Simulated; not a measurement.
# Pd4Se8, r2SCAN: a self-consistent calculation at fixed positions

Program: an electronic-structure code (development build), plane waves with its own PAW datasets. The cell is strained, with displaced atoms. It was generated, and needn't be a real material.

## Input

Lengths are in Å, energies in eV and positions fractional. Keys for the starting density, mixing and convergence are left out.

```yaml
crystal:
  lattice:
    - [5.495251, 0.053575, -0.034391]
    - [0.054715, 5.692643, -0.041244]
    - [-0.046056, -0.054084, 7.516944]
  atoms:
    - { symbol: Pd, position: [0.994536, 0.998205, 0.001752] }
    - { symbol: Pd, position: [0.504242, 0.005569, 0.493782] }
    - { symbol: Pd, position: [0.501317, 0.490996, 0.004411] }
    - { symbol: Pd, position: [0.006394, 0.502201, 0.499816] }
    - { symbol: Se, position: [0.108758, 0.115737, 0.40434] }
    - { symbol: Se, position: [0.385871, 0.879198, 0.909608] }
    - { symbol: Se, position: [0.613289, 0.373173, 0.589714] }
    - { symbol: Se, position: [0.891906, 0.616432, 0.092754] }
    - { symbol: Se, position: [0.893676, 0.889754, 0.591539] }
    - { symbol: Se, position: [0.610419, 0.117467, 0.093609] }
    - { symbol: Se, position: [0.384662, 0.620922, 0.407759] }
    - { symbol: Se, position: [0.11236, 0.390908, 0.907968] }
kpoints:
  mp_grid: { grid: [4, 3, 3], shift: [0.0, 0.0, 0.0] }
magnetization:
  spin_polarized: false
scf:
  occupations: { method: fermi_dirac, width: 0.0376 }
  lower_state_search: "off"
hamiltonian:
  pseudopotentials: { kind: paw }
  xc: r2scan
basis:
  ecutwfc: 500
```

## Result

- Free energy: -71770.1552 eV per cell, -5980.8463 eV per atom (its zero depends on the PAW datasets)
- Energy extrapolated to zero smearing: -71770.1550 eV per cell
- Valence electrons: 200
- k-points at the start of the run: 19
- Spin: not polarised

Electrons near each atom are the smooth valence density's integral over a sphere (radii in Å: Pd 1.40, Se 1.40). The spheres may overlap, only waves up to 11 Å⁻¹ are summed, and the values aren't ionic charges.

| Atom | Electrons |
|---|---|
| Pd 1 | 17.67 |
| Pd 2 | 17.76 |
| Pd 3 | 17.73 |
| Pd 4 | 17.70 |
| Se 5 | 15.34 |
| Se 6 | 15.29 |
| Se 7 | 15.31 |
| Se 8 | 15.36 |
| Se 9 | 15.33 |
| Se 10 | 15.38 |
| Se 11 | 15.32 |
| Se 12 | 15.34 |

Long-wave Fourier components of the smooth valence density, as the integral over the cell of the density times exp(-iG·r), in electrons:

| h k l | d, Å | Re | Im |
|---|---|---|---|
| 0 0 1 | 7.516 | 0.03 | -2.14 |
| 0 1 0 | 5.691 | 0.57 | -1.08 |
| 1 0 0 | 5.494 | 0.97 | -0.39 |
| 0 1 -1 | 4.569 | -1.39 | 1.31 |
| 0 1 1 | 4.506 | -1.30 | 0.33 |
| 1 0 -1 | 4.461 | -0.33 | -0.49 |
| 1 0 1 | 4.410 | -0.21 | 1.15 |
| 1 1 0 | 3.991 | 1.70 | 4.29 |
| 1 -1 0 | 3.915 | -2.39 | -0.18 |
| 0 0 2 | 3.758 | 92.9 | 0.20 |
| 1 1 -1 | 3.553 | 6.94 | -0.79 |
| 1 1 1 | 3.498 | 5.74 | 0.14 |
| 1 -1 1 | 3.474 | 7.37 | -1.17 |
| 1 -1 -1 | 3.471 | 7.66 | -0.54 |

This state isn't known to be the ground state.
